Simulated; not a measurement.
# Br6Lu2Cs2, r2SCAN: a self-consistent calculation at fixed positions

Program: an electronic-structure code (development build), plane waves with its own PAW datasets. The cell is a known structure type with other elements put in, then strained and with its atoms displaced. It was generated, and needn't be a real material.

## Input

Lengths are in Å, energies in eV and positions fractional. Keys for the starting density, mixing and convergence are left out.

```yaml
crystal:
  lattice:
    - [7.61697, -0.003415, -0.001218]
    - [-3.811443, 6.594524, 0.001426]
    - [-0.001002, 0.000776, 6.263638]
  atoms:
    - { symbol: Br, position: [0.155331, 0.832717, 0.2623] }
    - { symbol: Br, position: [0.344534, 0.178434, 0.738146] }
    - { symbol: Br, position: [0.155177, 0.314626, 0.231013] }
    - { symbol: Br, position: [0.826971, 0.14361, 0.760405] }
    - { symbol: Br, position: [0.701946, 0.863421, 0.248876] }
    - { symbol: Br, position: [0.843404, 0.682446, 0.771407] }
    - { symbol: Lu, position: [0.00912, 0.001192, 0.007436] }
    - { symbol: Lu, position: [0.01191, 0.001215, 0.516465] }
    - { symbol: Cs, position: [0.337252, 0.675599, 0.747563] }
    - { symbol: Cs, position: [0.676666, 0.336207, 0.258061] }
kpoints:
  mp_grid: { grid: [3, 3, 3], shift: [0.5, 0.5, 0.0] }
magnetization:
  spin_polarized: false
scf:
  occupations: { method: methfessel_paxton, width: 0.0287 }
  lower_state_search: "off"
hamiltonian:
  pseudopotentials: { kind: paw }
  xc: r2scan
basis:
  ecutwfc: 500
```

## Result

- Free energy: -57633.3031 eV per cell, -5763.3303 eV per atom (its zero depends on the PAW datasets)
- Energy extrapolated to zero smearing: -57633.3031 eV per cell
- Valence electrons: 110
- k-points at the start of the run: 14
- Spin: not polarised

Electrons near each atom are the smooth valence density's integral over a sphere (radii in Å: Br 1.40, Lu 1.40, Cs 1.40). The spheres may overlap, only waves up to 11 Å⁻¹ are summed, and the values aren't ionic charges.

| Atom | Electrons |
|---|---|
| Br 1 | 6.28 |
| Br 2 | 6.24 |
| Br 3 | 6.29 |
| Br 4 | 6.26 |
| Br 5 | 6.30 |
| Br 6 | 6.28 |
| Lu 7 | 23.39 |
| Lu 8 | 23.29 |
| Cs 9 | 6.67 |
| Cs 10 | 6.67 |

Long-wave Fourier components of the smooth valence density, as its integral over the cell times exp(-iG·r), in electrons:

| h k l | d, Å | Re | Im |
|---|---|---|---|
| 1 -1 0 | 6.598 | 45.5 | -2.62 |
| 1 0 0 | 6.593 | 46.3 | -1.58 |
| 0 1 0 | 6.593 | 47.1 | -0.51 |
| 0 0 1 | 6.264 | 0.67 | 1.25 |
| 1 -1 -1 | 4.544 | 2.03 | 0.20 |
| 1 -1 1 | 4.542 | -0.35 | 2.64 |
| 0 1 1 | 4.542 | -2.38 | 0.99 |
| 1 0 -1 | 4.541 | -0.62 | 2.15 |
| 1 0 1 | 4.541 | 2.82 | 0.19 |
| 0 1 -1 | 4.540 | 1.68 | -0.99 |
| 2 -1 0 | 3.808 | 39.4 | -4.29 |
| 1 -2 0 | 3.808 | 39.7 | 0.10 |
| 1 1 0 | 3.805 | 39.9 | -0.38 |
| 2 -2 0 | 3.299 | 22.8 | -3.95 |

This state isn't known to be the ground state.
